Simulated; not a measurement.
# ScMn4Al8, a composed functional: a self-consistent calculation at fixed positions

Program: an electronic-structure code (development build), plane waves with its own PAW datasets. The cell is a slab in vacuum. It was generated, and needn't be a real material.

## Input

Lengths are in Å, energies in eV and positions fractional. Keys for the starting density, mixing and convergence are left out.

```yaml
crystal:
  lattice:
    - [6.872178, 0.0, 0.0]
    - [2.092709, -4.84708, 0.0]
    - [0.0, 0.0, 18.112422]
  atoms:
    - { symbol: Sc, position: [0.047509, 0.829277, 0.086383] }
    - { symbol: Mn, position: [0.00819, 0.138142, 0.249877] }
    - { symbol: Mn, position: [0.505604, 0.360569, 0.093118] }
    - { symbol: Mn, position: [0.934162, 0.686879, 0.262353] }
    - { symbol: Mn, position: [0.474709, 0.888817, 0.105182] }
    - { symbol: Al, position: [0.790465, 0.494213, 0.014205] }
    - { symbol: Al, position: [0.194608, 0.210008, 0.008429] }
    - { symbol: Al, position: [0.221979, 0.220677, 0.17466] }
    - { symbol: Al, position: [0.792358, 0.432046, 0.189685] }
    - { symbol: Al, position: [0.352797, 0.743003, 0.20719] }
    - { symbol: Al, position: [0.705878, 0.998173, 0.199577] }
    - { symbol: Al, position: [0.627648, 0.538362, 0.337903] }
    - { symbol: Al, position: [0.357316, 0.248451, 0.322444] }
kpoints:
  mp_grid: { grid: [3, 4, 1], shift: [0.5, 0.5, 0.0] }
magnetization:
  spin_polarized: false
scf:
  occupations: { method: fermi_dirac }
  lower_state_search: "off"
hamiltonian:
  pseudopotentials: { kind: paw }
  xc: { exchange: { pbe: 0.34, slater: 0.66 }, correlation: lyp }
basis:
  ecutwfc: 420
```

## Result

- Free energy: -21561.6625 eV per cell, -1658.5894 eV per atom (its zero depends on the PAW datasets)
- Energy extrapolated to zero smearing: -21561.3710 eV per cell
- Valence electrons: 95
- k-points at the start of the run: 6
- Spin: not polarised

Electrons near each atom are the smooth valence density's integral over a sphere (radii in Å: Sc 1.40, Mn 1.40, Al 1.40). The spheres may overlap, only waves up to 11 Å⁻¹ are summed, and the values aren't ionic charges.

| Atom | Electrons |
|---|---|
| Sc 1 | 9.36 |
| Mn 2 | 14.91 |
| Mn 3 | 14.30 |
| Mn 4 | 14.56 |
| Mn 5 | 14.70 |
| Al 6 | 1.82 |
| Al 7 | 1.88 |
| Al 8 | 2.62 |
| Al 9 | 2.83 |
| Al 10 | 2.32 |
| Al 11 | 2.55 |
| Al 12 | 1.72 |
| Al 13 | 1.70 |

Long-wave Fourier components of the smooth valence density, as its integral over the cell times exp(-iG·r), in electrons:

| h k l | d, Å | Re | Im |
|---|---|---|---|
| 0 0 1 | 18.112 | 39.1 | -68.6 |
| 0 0 2 | 9.056 | -19.9 | -37.1 |
| 1 0 0 | 6.309 | 5.62 | 0.59 |
| 0 0 3 | 6.037 | -4.69 | -5.11 |
| 1 0 1 | 5.958 | -10.5 | -15.9 |
| 1 0 -1 | 5.958 | -15.6 | 7.69 |
| 1 0 2 | 5.177 | -31.1 | 11.1 |
| 1 0 -2 | 5.177 | -21.9 | -23.5 |
| 1 1 0 | 4.893 | 2.34 | -0.01 |
| 0 1 0 | 4.847 | 6.95 | 4.54 |
| 1 1 1 | 4.724 | 3.57 | 1.54 |
| 1 1 -1 | 4.724 | 5.58 | 2.37 |
| 0 1 1 | 4.682 | 8.32 | -3.89 |
| 0 1 -1 | 4.682 | 0.66 | 8.17 |

This state isn't known to be the ground state.
